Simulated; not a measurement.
# O6NiSr2Mo, a composed functional: a self-consistent calculation at fixed positions

Program: an electronic-structure code (development build), plane waves with its own PAW datasets. The cell matches entry 1541624 of the Crystallography Open Database, at 0.971 times its volume per atom.

## Input

Lengths are in Å, energies in eV and positions fractional. Keys for the starting density, mixing and convergence are left out.

```yaml
crystal:
  lattice:
    - [0.0, 3.90025, 3.90025]
    - [3.90025, 0.0, 3.90025]
    - [3.90025, 3.90025, 0.0]
  atoms:
    - { symbol: O, position: [0.75, 0.25, 0.25] }
    - { symbol: O, position: [0.25, 0.75, 0.25] }
    - { symbol: O, position: [0.25, 0.75, 0.75] }
    - { symbol: O, position: [0.75, 0.25, 0.75] }
    - { symbol: O, position: [0.25, 0.25, 0.75] }
    - { symbol: O, position: [0.75, 0.75, 0.25] }
    - { symbol: Ni, position: [0.5, 0.5, 0.5] }
    - { symbol: Sr, position: [0.25, 0.25, 0.25] }
    - { symbol: Sr, position: [0.75, 0.75, 0.75] }
    - { symbol: Mo, position: [0.0, 0.0, 0.0] }
kpoints:
  mp_grid: { grid: [4, 4, 4], shift: [0.0, 0.0, 0.0] }
magnetization:
  spin_polarized: false
scf:
  occupations: { method: fermi_dirac }
  lower_state_search: "off"
hamiltonian:
  pseudopotentials: { kind: paw }
  xc: { exchange: { slater: 0.29, b88: 0.71 }, correlation: pbe }
basis:
  ecutwfc: 420
```

## Result

- Free energy: -21143.9631 eV per cell, -2114.3963 eV per atom (its zero depends on the PAW datasets)
- Energy extrapolated to zero smearing: -21143.8827 eV per cell
- Valence electrons: 88
- k-points at the start of the run: 8
- Spin: not polarised

Electrons near each atom are the smooth valence density's integral over a sphere (radii in Å: O 0.95, Ni 1.38, Sr 1.40, Mo 1.40). The spheres may overlap, only waves up to 11 Å⁻¹ are summed, and the values aren't ionic charges.

| Atom | Electrons |
|---|---|
| O 1 | 5.70 |
| O 2 | 5.70 |
| O 3 | 5.70 |
| O 4 | 5.70 |
| O 5 | 5.70 |
| O 6 | 5.70 |
| Ni 7 | 18.46 |
| Sr 8 | 8.05 |
| Sr 9 | 8.05 |
| Mo 10 | 13.60 |

Long-wave Fourier components of the smooth valence density, as its integral over the cell times exp(-iG·r), in electrons:

| h k l | d, Å | Re | Im |
|---|---|---|---|
| 0 1 0 | 4.504 | -5.33 | 0.00 |
| 1 0 0 | 4.504 | -5.33 | 0.00 |
| 1 1 1 | 4.504 | -5.33 | 0.00 |
| 0 0 1 | 4.504 | -5.33 | 0.00 |
| 0 1 1 | 3.900 | 22.4 | 0.00 |
| 1 0 1 | 3.900 | 22.4 | 0.00 |
| 1 1 0 | 3.900 | 22.4 | 0.00 |
| 0 1 -1 | 2.758 | 19.6 | 0.00 |
| 1 0 -1 | 2.758 | 19.6 | 0.00 |
| 1 1 2 | 2.758 | 19.6 | 0.00 |
| 1 2 1 | 2.758 | 19.6 | 0.00 |
| 1 -1 0 | 2.758 | 19.6 | 0.00 |
| 2 1 1 | 2.758 | 19.6 | 0.00 |
| 0 2 1 | 2.352 | -6.21 | 0.00 |

This state isn't known to be the ground state.
